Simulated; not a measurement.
# O2F4Sn4, PBE: a self-consistent calculation at fixed positions

Program: an electronic-structure code (development build), plane waves with its own PAW datasets. The cell is strained, with displaced atoms. It was generated, and needn't be a real material.

## Input

Lengths are in Å, energies in eV and positions fractional. Keys for the starting density, mixing and convergence are left out.

```yaml
crystal:
  lattice:
    - [4.488558, 3.891689, -0.014661]
    - [4.461906, -3.861011, 0.049344]
    - [0.652717, 0.042133, -4.882078]
  atoms:
    - { symbol: O, position: [0.415808, 0.369892, 0.699892] }
    - { symbol: O, position: [0.59842, 0.605405, 0.28736] }
    - { symbol: F, position: [0.880353, 0.498422, 0.811249] }
    - { symbol: F, position: [0.512214, 0.149632, 0.203854] }
    - { symbol: F, position: [0.121747, 0.525973, 0.149296] }
    - { symbol: F, position: [0.488485, 0.854414, 0.775431] }
    - { symbol: Sn, position: [0.302738, 0.685102, 0.531447] }
    - { symbol: Sn, position: [0.692429, 0.304155, 0.492814] }
    - { symbol: Sn, position: [0.224003, 0.232437, 0.981192] }
    - { symbol: Sn, position: [0.78403, 0.780257, 0.975956] }
kpoints:
  mp_grid: { grid: [3, 3, 4], shift: [0.0, 0.5, 0.0] }
magnetization:
  spin_polarized: false
scf:
  occupations: { method: fermi_dirac }
  lower_state_search: "off"
hamiltonian:
  pseudopotentials: { kind: paw }
  xc: pbe
basis:
  ecutwfc: 420
```

## Result

- Free energy: -28464.9982 eV per cell, -2846.4998 eV per atom (its zero depends on the PAW datasets)
- Energy extrapolated to zero smearing: -28464.9982 eV per cell
- Valence electrons: 96
- k-points at the start of the run: 19
- Spin: not polarised

Electrons near each atom are the smooth valence density's integral over a sphere (radii in Å: O 0.95, F 0.96, Sn 1.40). The spheres may overlap, only waves up to 11 Å⁻¹ are summed, and the values aren't ionic charges.

| Atom | Electrons |
|---|---|
| O 1 | 5.97 |
| O 2 | 5.80 |
| F 3 | 6.79 |
| F 4 | 6.74 |
| F 5 | 6.76 |
| F 6 | 6.76 |
| Sn 7 | 12.45 |
| Sn 8 | 12.72 |
| Sn 9 | 12.63 |
| Sn 10 | 12.52 |

Long-wave Fourier components of the smooth valence density, as its integral over the cell times exp(-iG·r), in electrons:

| h k l | d, Å | Re | Im |
|---|---|---|---|
| 1 0 0 | 5.852 | -16.2 | 0.21 |
| 0 1 0 | 5.825 | -18.2 | -0.19 |
| 0 0 1 | 4.884 | 6.11 | 5.34 |
| 1 1 0 | 4.438 | -10.8 | 3.18 |
| 1 0 1 | 3.943 | 15.0 | -0.65 |
| 0 1 1 | 3.883 | 3.33 | 0.46 |
| 1 -1 0 | 3.876 | -2.63 | -1.38 |
| 0 1 -1 | 3.617 | 11.7 | 0.67 |
| 1 0 -1 | 3.582 | 12.6 | -1.32 |
| 1 1 1 | 3.517 | -33.2 | -0.83 |
| 1 1 -1 | 3.093 | -44.6 | 3.98 |
| 1 -1 1 | 3.061 | 18.6 | 1.09 |
| 1 -1 -1 | 3.012 | 22.2 | -0.35 |
| 2 0 0 | 2.926 | -12.1 | -0.02 |

This state isn't known to be the ground state.
